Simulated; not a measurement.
# Mn2Cs2C6N6, PBE +U: a self-consistent calculation at fixed positions

Program: an electronic-structure code (development build), plane waves with its own PAW datasets. The cell is a slab in vacuum. It was generated, and needn't be a real material.

## Input

Lengths are in Å, energies in eV and positions fractional. Keys for the starting density, mixing and convergence are left out.

```yaml
crystal:
  lattice:
    - [7.415195, 0.0, 0.0]
    - [-3.7319, -6.390186, 0.0]
    - [0.0, 0.0, 21.97191518]
  atoms:
    - { symbol: Mn, position: [0.867588, 0.134669, 0.47598154] }
    - { symbol: Mn, position: [0.202371, 0.805958, 0.61314251] }
    - { symbol: Cs, position: [0.53384, 0.470816, 0.5452939] }
    - { symbol: Cs, position: [0.195771, 0.800628, 0.40531516] }
    - { symbol: C, position: [0.284456, 0.346882, 0.3874453] }
    - { symbol: C, position: [0.07875, 0.924568, 0.5636104] }
    - { symbol: C, position: [0.443141, 0.925632, 0.56415457] }
    - { symbol: C, position: [0.652982, 0.351242, 0.38798242] }
    - { symbol: C, position: [0.078875, 0.563107, 0.56366687] }
    - { symbol: C, position: [0.652045, 0.711255, 0.38685749] }
    - { symbol: "N", position: [0.139069, 0.275936, 0.41899013] }
    - { symbol: "N", position: [0.008703, 0.998278, 0.53258344] }
    - { symbol: "N", position: [0.59544, 0.003916, 0.5340504] }
    - { symbol: "N", position: [0.728448, 0.275135, 0.41878927] }
    - { symbol: "N", position: [0.001948, 0.408715, 0.53132824] }
    - { symbol: "N", position: [0.722548, 0.857025, 0.41825536] }
kpoints:
  mp_grid: { grid: [3, 3, 1], shift: [0.0, 0.0, 0.0] }
magnetization:
  spin_polarized: false
scf:
  occupations: { method: fermi_dirac }
  lower_state_search: "off"
hamiltonian:
  pseudopotentials: { kind: paw }
  xc: pbe
  hubbard:
    projectors: all-electron-ortho-atomic
    sites: [{ species: Mn, l: d, u_eff: 2.62 }]
efield:
  axis: 3
  dipole_correction: true
basis:
  ecutwfc: 420
```

## Result

- Free energy: -22937.1973 eV per cell, -1433.5748 eV per atom (its zero depends on the PAW datasets)
- Energy extrapolated to zero smearing: -22937.0906 eV per cell
- Valence electrons: 102
- k-points at the start of the run: 5
- Spin: not polarised

Electrons near each atom are the smooth valence density's integral over a sphere (radii in Å: Mn 1.40, Cs 1.40, C 1.06, N 1.02). The spheres may overlap, only waves up to 11 Å⁻¹ are summed, and the values aren't ionic charges.

| Atom | Electrons |
|---|---|
| Mn 1 | 14.28 |
| Mn 2 | 15.16 |
| Cs 3 | 6.66 |
| Cs 4 | 6.66 |
| C 5 | 4.47 |
| C 6 | 4.76 |
| C 7 | 4.65 |
| C 8 | 4.36 |
| C 9 | 4.49 |
| C 10 | 4.46 |
| N 11 | 5.34 |
| N 12 | 5.36 |
| N 13 | 5.29 |
| N 14 | 5.27 |
| N 15 | 5.21 |
| N 16 | 5.33 |

Eigenvalues of the Hubbard occupation matrices (for one spin):

- Mn 1 3d: 0.21 0.23 0.34 0.96 0.96
- Mn 2 3d: 0.22 0.22 0.83 0.87 0.89

Long-wave Fourier components of the smooth valence density, as its integral over the cell times exp(-iG·r), in electrons:

| h k l | d, Å | Re | Im |
|---|---|---|---|
| 0 0 1 | 21.972 | -89.2 | -2.52 |
| 0 0 2 | 10.986 | 56.8 | 3.01 |
| 0 0 3 | 7.324 | -18.6 | -0.79 |
| 1 -1 0 | 6.424 | -12.3 | 6.12 |
| 1 0 0 | 6.403 | 13.8 | -2.15 |
| 0 1 0 | 6.390 | 13.9 | 1.81 |
| 1 -1 1 | 6.166 | 18.1 | -17.5 |
| 1 -1 -1 | 6.166 | 2.24 | 1.03 |
| 1 0 1 | 6.147 | -1.66 | 2.00 |
| 1 0 -1 | 6.147 | -24.9 | -3.78 |
| 0 1 1 | 6.136 | -24.6 | 4.98 |
| 0 1 -1 | 6.136 | -1.85 | -2.52 |
| 1 -1 2 | 5.546 | -17.8 | 27.1 |
| 1 -1 -2 | 5.546 | 8.54 | -0.54 |

This state isn't known to be the ground state.
